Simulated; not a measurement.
# V6F8, RPBE: a self-consistent calculation at fixed positions

Program: an electronic-structure code (development build), plane waves with its own PAW datasets. The cell is a known structure type with other elements put in, at an estimated volume. It was generated, and needn't be a real material.

## Input

Lengths are in Å, energies in eV and positions fractional. Keys for the starting density, mixing and convergence are left out.

```yaml
crystal:
  lattice:
    - [0.0, 6.09854524, 0.0]
    - [6.09854524, 0.0, 0.0]
    - [3.04927312, 3.04927312, -5.00037138]
  atoms:
    - { symbol: V, position: [0.875, 0.125, 0.75] }
    - { symbol: V, position: [0.125, 0.875, 0.25] }
    - { symbol: V, position: [0.5, 0.5, 0.0] }
    - { symbol: V, position: [0.5, 0.0, 0.5] }
    - { symbol: V, position: [0.0, 0.5, 0.0] }
    - { symbol: V, position: [0.5, 0.5, 0.5] }
    - { symbol: F, position: [0.7315, 0.2592, 0.4816] }
    - { symbol: F, position: [0.2592, 0.2869, 0.9816] }
    - { symbol: F, position: [0.2869, 0.2592, 0.4816] }
    - { symbol: F, position: [0.2592, 0.7315, 0.9816] }
    - { symbol: F, position: [0.2685, 0.7408, 0.5184] }
    - { symbol: F, position: [0.7408, 0.2685, 0.0184] }
    - { symbol: F, position: [0.7131, 0.7408, 0.5184] }
    - { symbol: F, position: [0.7408, 0.7131, 0.0184] }
kpoints:
  mp_grid: { grid: [4, 4, 4], shift: [0.0, 0.0, 0.5] }
magnetization:
  spin_polarized: false
scf:
  occupations: { method: gaussian, width: 0.0635 }
  lower_state_search: "off"
hamiltonian:
  pseudopotentials: { kind: paw }
  xc: rpbe
basis:
  ecutwfc: 420
```

## Result

- Free energy: -23973.4945 eV per cell, -1712.3925 eV per atom (its zero depends on the PAW datasets)
- Energy extrapolated to zero smearing: -23973.4563 eV per cell
- Valence electrons: 134
- k-points at the start of the run: 11
- Spin: not polarised

Electrons near each atom are the smooth valence density's integral over a sphere (radii in Å: V 1.40, F 0.96). The spheres may overlap, only waves up to 11 Å⁻¹ are summed, and the values aren't ionic charges.

| Atom | Electrons |
|---|---|
| V 1 | 11.82 |
| V 2 | 11.82 |
| V 3 | 12.25 |
| V 4 | 12.25 |
| V 5 | 12.25 |
| V 6 | 12.25 |
| F 7 | 6.76 |
| F 8 | 6.76 |
| F 9 | 6.76 |
| F 10 | 6.76 |
| F 11 | 6.76 |
| F 12 | 6.76 |
| F 13 | 6.76 |
| F 14 | 6.76 |

Long-wave Fourier components of the smooth valence density, as its integral over the cell times exp(-iG·r), in electrons:

| h k l | d, Å | Re | Im |
|---|---|---|---|
| 0 1 1 | 5.207 | -12.3 | 0.00 |
| 1 0 1 | 5.207 | 12.3 | 0.00 |
| 0 1 0 | 5.207 | -12.3 | 0.00 |
| 1 0 0 | 5.207 | -12.3 | 0.00 |
| 1 1 2 | 3.266 | -18.5 | 0.00 |
| 1 -1 1 | 3.266 | -18.5 | 0.00 |
| 1 -1 -1 | 3.266 | 18.5 | 0.00 |
| 1 1 0 | 3.266 | 18.5 | 0.00 |
| 0 2 1 | 3.049 | 18.0 | 0.00 |
| 2 0 1 | 3.049 | -18.0 | 0.00 |
| 0 1 2 | 2.925 | -28.0 | 0.00 |
| 1 0 2 | 2.925 | -28.0 | 0.00 |
| 0 1 -1 | 2.925 | -28.0 | 0.00 |
| 1 0 -1 | 2.925 | 28.0 | 0.00 |

This state isn't known to be the ground state.
